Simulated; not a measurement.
# Ti2In2Au4, HSE06: a self-consistent calculation at fixed positions

Program: an electronic-structure code (development build), plane waves with its own PAW datasets. The cell is strained, with displaced atoms. It was generated, and needn't be a real material.

## Input

Lengths are in Å, energies in eV and positions fractional. Keys for the starting density, mixing and convergence are left out.

```yaml
crystal:
  lattice:
    - [-6.593019, 3.34335, 3.348417]
    - [3.262867, -0.035172, 3.316304]
    - [3.244904, 3.257348, -0.017209]
  atoms:
    - { symbol: Ti, position: [0.244664, 0.730795, 0.742171] }
    - { symbol: Ti, position: [0.748858, 0.245092, 0.258085] }
    - { symbol: In, position: [0.00202, 0.984672, 0.0347] }
    - { symbol: In, position: [0.507472, 0.505915, 0.472779] }
    - { symbol: Au, position: [0.133568, 0.391673, 0.323268] }
    - { symbol: Au, position: [0.630162, 0.884331, 0.920236] }
    - { symbol: Au, position: [0.370464, 0.113242, 0.128098] }
    - { symbol: Au, position: [0.878174, 0.623442, 0.628245] }
kpoints:
  mp_grid: { grid: [1, 3, 3], shift: [0, 0, 0] }
magnetization:
  spin_polarized: false
scf:
  occupations: { method: methfessel_paxton, width: 0.0112 }
hamiltonian:
  pseudopotentials: { kind: paw }
  xc: hse06
basis:
  ecutwfc: 420
```

## Result

The hybrid ran on the mesh above. Its free energy and density were then corrected to a 3×5×5 mesh, by adding the change that a PBE run showed between the two meshes.

- Free energy: -68812.3768 eV per cell, -8601.5471 eV per atom (its zero depends on the PAW datasets)
- Valence electrons: 126
- k-points at the start of the run: 5
- Spin: not polarised

Electrons near each atom are the smooth valence density's integral over a sphere (radii in Å: Ti 1.40, In 1.40, Au 1.40). The spheres may overlap, only waves up to 11 Å⁻¹ are summed, and the values aren't ionic charges.

| Atom | Electrons |
|---|---|
| Ti 1 | 10.68 |
| Ti 2 | 10.66 |
| In 3 | 11.62 |
| In 4 | 11.62 |
| Au 5 | 18.04 |
| Au 6 | 18.04 |
| Au 7 | 18.00 |
| Au 8 | 18.02 |

Long-wave Fourier components of the smooth valence density, as its integral over the cell times exp(-iG·r), in electrons:

| h k l | d, Å | Re | Im |
|---|---|---|---|
| 1 0 0 | 7.673 | 0.62 | -0.45 |
| 0 1 0 | 4.006 | -0.63 | 2.36 |
| 0 0 1 | 3.954 | 5.22 | -9.50 |
| 1 -1 -1 | 3.928 | -4.55 | 8.10 |
| 2 0 0 | 3.836 | -1.56 | -1.71 |
| 1 -1 0 | 3.825 | -1.03 | -0.14 |
| 1 0 -1 | 3.796 | 3.06 | -1.90 |
| 0 1 1 | 3.770 | 3.31 | -2.30 |
| 1 1 0 | 3.329 | -19.0 | 3.53 |
| 1 0 1 | 3.287 | -18.1 | 0.41 |
| 2 -1 -1 | 3.275 | -18.0 | -0.64 |
| 2 -1 0 | 3.038 | -0.10 | -0.74 |
| 2 0 -1 | 3.032 | 4.43 | -3.27 |
| 1 1 1 | 3.017 | -6.49 | 2.12 |

This state isn't known to be the ground state.
